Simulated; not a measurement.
# F6TaK2, a composed functional: a self-consistent calculation at fixed positions

Program: an electronic-structure code (development build), plane waves with its own PAW datasets. The cell is a known structure type with other elements put in, then strained and with its atoms displaced. It was generated, and needn't be a real material.

## Input

Lengths are in Å, energies in eV and positions fractional. Keys for the starting density, mixing and convergence are left out.

```yaml
crystal:
  lattice:
    - [5.778873, -0.035079, -0.016892]
    - [-2.919816, 5.027002, 0.014097]
    - [-0.013762, 0.005317, 4.707393]
  atoms:
    - { symbol: F, position: [0.149544, 0.849937, 0.257222] }
    - { symbol: F, position: [0.117642, 0.295565, 0.222326] }
    - { symbol: F, position: [0.701935, 0.846758, 0.257129] }
    - { symbol: F, position: [0.828388, 0.133037, 0.771906] }
    - { symbol: F, position: [0.337545, 0.191513, 0.794845] }
    - { symbol: F, position: [0.84929, 0.702899, 0.782589] }
    - { symbol: Ta, position: [0.019167, 0.007954, 0.034997] }
    - { symbol: K, position: [0.321397, 0.6629, 0.732124] }
    - { symbol: K, position: [0.666116, 0.346239, 0.299974] }
kpoints:
  mp_grid: { grid: [4, 4, 4], shift: [0.0, 0.0, 0.0] }
magnetization:
  spin_polarized: false
scf:
  occupations: { method: fermi_dirac, width: 0.0136 }
  lower_state_search: "off"
hamiltonian:
  pseudopotentials: { kind: paw }
  xc:
    exchange: { pbe: { weight: 1.0, kappa: 0.763, mu: 0.1135 } }
    correlation: lyp
basis:
  ecutwfc: 420
```

## Result

- Free energy: -17587.8130 eV per cell, -1954.2014 eV per atom (its zero depends on the PAW datasets)
- Energy extrapolated to zero smearing: -17587.8074 eV per cell
- Valence electrons: 73
- k-points at the start of the run: 36
- Spin: not polarised

Electrons near each atom are the smooth valence density's integral over a sphere (radii in Å: F 0.96, Ta 1.40, K 1.40). The spheres may overlap, only waves up to 11 Å⁻¹ are summed, and the values aren't ionic charges.

| Atom | Electrons |
|---|---|
| F 1 | 6.83 |
| F 2 | 6.89 |
| F 3 | 6.76 |
| F 4 | 6.72 |
| F 5 | 6.74 |
| F 6 | 6.74 |
| Ta 7 | 13.07 |
| K 8 | 7.81 |
| K 9 | 7.82 |

Long-wave Fourier components of the smooth valence density, as its integral over the cell times exp(-iG·r), in electrons:

| h k l | d, Å | Re | Im |
|---|---|---|---|
| 1 -1 0 | 5.032 | 13.4 | -0.56 |
| 0 1 0 | 5.009 | 12.6 | -0.58 |
| 1 0 0 | 4.979 | 13.1 | 0.78 |
| 0 0 1 | 4.707 | 10.7 | -1.90 |
| 1 -1 -1 | 3.448 | 12.0 | 1.76 |
| 0 1 1 | 3.434 | 7.65 | -4.27 |
| 1 0 -1 | 3.428 | 7.67 | 1.84 |
| 1 -1 1 | 3.427 | 8.22 | -1.78 |
| 0 1 -1 | 3.427 | 9.84 | 0.52 |
| 1 0 1 | 3.414 | 10.6 | -6.31 |
| 1 -2 0 | 2.907 | 6.15 | 1.46 |
| 2 -1 0 | 2.889 | 5.28 | 2.43 |
| 1 1 0 | 2.876 | 6.27 | 1.90 |
| 2 -2 0 | 2.516 | -13.8 | -2.46 |

This state isn't known to be the ground state.
